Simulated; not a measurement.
# Au5ZnS, r2SCAN: a self-consistent calculation at fixed positions

Program: an electronic-structure code (development build), plane waves with its own PAW datasets. The cell is a known structure type with other elements put in, then strained and with its atoms displaced. It was generated, and needn't be a real material.

## Input

Lengths are in Å, energies in eV and positions fractional. Keys for the starting density, mixing and convergence are left out.

```yaml
crystal:
  lattice:
    - [4.222339, -0.009486, 0.029999]
    - [-0.009486, 4.120148, -0.024789]
    - [0.052689, -0.043538, 7.275267]
  atoms:
    - { symbol: Au, position: [0.497879, 0.999506, 0.738685] }
    - { symbol: Au, position: [0.013629, 0.518767, 0.744319] }
    - { symbol: Au, position: [0.495718, 0.996092, 0.290975] }
    - { symbol: Au, position: [0.995025, 0.483518, 0.281398] }
    - { symbol: Au, position: [0.017177, 0.97755, 0.995669] }
    - { symbol: Zn, position: [0.478455, 0.487216, 0.999628] }
    - { symbol: S, position: [0.978549, 0.013544, 0.505086] }
kpoints:
  mp_grid: { grid: [4, 5, 3], shift: [0.5, 0.0, 0.0] }
magnetization:
  spin_polarized: false
scf:
  occupations: { method: fermi_dirac }
  lower_state_search: "off"
hamiltonian:
  pseudopotentials: { kind: paw }
  xc: r2scan
basis:
  ecutwfc: 500
```

## Result

- Free energy: -70048.1861 eV per cell, -10006.8837 eV per atom (its zero depends on the PAW datasets)
- Energy extrapolated to zero smearing: -70048.1528 eV per cell
- Valence electrons: 113
- k-points at the start of the run: 30
- Spin: not polarised

Electrons near each atom are the smooth valence density's integral over a sphere (radii in Å: Au 1.40, Zn 1.40, S 1.32). The spheres may overlap, only waves up to 11 Å⁻¹ are summed, and the values aren't ionic charges.

| Atom | Electrons |
|---|---|
| Au 1 | 17.87 |
| Au 2 | 17.91 |
| Au 3 | 17.81 |
| Au 4 | 17.83 |
| Au 5 | 17.91 |
| Zn 6 | 11.11 |
| S 7 | 5.35 |

Long-wave Fourier components of the smooth valence density, as its integral over the cell times exp(-iG·r), in electrons:

| h k l | d, Å | Re | Im |
|---|---|---|---|
| 0 0 1 | 7.274 | 13.6 | 1.51 |
| 1 0 0 | 4.222 | 8.70 | -3.80 |
| 0 1 0 | 4.120 | 8.66 | 1.56 |
| 1 0 1 | 3.674 | 3.76 | -2.87 |
| 0 0 2 | 3.637 | -25.2 | 9.59 |
| 1 0 -1 | 3.629 | 0.87 | -3.35 |
| 0 1 -1 | 3.603 | 2.33 | 0.94 |
| 0 1 1 | 3.567 | -3.08 | 2.19 |
| 1 -1 0 | 2.955 | -24.3 | -1.53 |
| 1 1 0 | 2.942 | -23.6 | 2.31 |
| 1 0 2 | 2.775 | 4.51 | -0.98 |
| 1 -1 1 | 2.756 | 23.6 | -2.99 |
| 0 1 -2 | 2.743 | 5.11 | -0.61 |
| 1 0 -2 | 2.736 | 4.33 | -0.95 |

This state isn't known to be the ground state.
